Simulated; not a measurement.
# YbHg, r2SCAN: a self-consistent calculation at fixed positions

Program: an electronic-structure code (development build), plane waves with its own PAW datasets. The cell is a crystal's, with a point defect. It was generated, and needn't be a real material.

## Input

Lengths are in Å, energies in eV and positions fractional. Keys for the starting density, mixing and convergence are left out.

```yaml
crystal:
  lattice:
    - [3.625644, -0.068368, 0.012737]
    - [-0.068368, 3.643062, -0.011334]
    - [0.012737, -0.011334, 3.805887]
  atoms:
    - { symbol: Yb, position: [0.968991, 0.990131, 0.012436] }
    - { symbol: Hg, position: [0.484213, 0.507609, 0.485141] }
kpoints:
  mp_grid: { grid: [5, 5, 5], shift: [0.0, 0.0, 0.5] }
magnetization:
  spin_polarized: false
scf:
  occupations: { method: gaussian, width: 0.0477 }
  lower_state_search: "off"
hamiltonian:
  pseudopotentials: { kind: paw }
  xc: r2scan
basis:
  ecutwfc: 500
```

## Result

- Free energy: -27634.9546 eV per cell, -13817.4773 eV per atom (its zero depends on the PAW datasets)
- Energy extrapolated to zero smearing: -27634.9534 eV per cell
- Valence electrons: 44
- k-points at the start of the run: 63
- Spin: not polarised

Electrons near each atom are the smooth valence density's integral over a sphere (radii in Å: Yb 1.40, Hg 1.40). The spheres may overlap, only waves up to 11 Å⁻¹ are summed, and the values aren't ionic charges.

| Atom | Electrons |
|---|---|
| Yb 1 | 22.03 |
| Hg 2 | 18.71 |

Long-wave Fourier components of the smooth valence density, as the integral over the cell of the density times exp(-iG·r), in electrons:

| h k l | d, Å | Re | Im |
|---|---|---|---|
| 0 0 1 | 3.806 | 3.73 | -2.84 |
| 0 1 0 | 3.641 | 3.73 | 1.82 |
| 1 0 0 | 3.624 | 3.48 | 2.09 |
| 0 1 -1 | 2.639 | 26.0 | 0.55 |
| 1 0 1 | 2.633 | 25.9 | 3.87 |
| 0 1 1 | 2.623 | 26.1 | 0.26 |
| 1 -1 0 | 2.618 | 25.8 | 3.60 |
| 1 0 -1 | 2.616 | 25.5 | 4.12 |
| 1 1 0 | 2.522 | 24.7 | 4.27 |
| 1 -1 1 | 2.166 | 4.61 | -1.35 |
| 1 -1 -1 | 2.148 | 4.10 | 2.25 |
| 1 1 1 | 2.103 | 4.26 | 1.06 |
| 1 1 -1 | 2.102 | 3.68 | 4.51 |
| 0 0 2 | 1.903 | 18.2 | -0.43 |

This state isn't known to be the ground state.
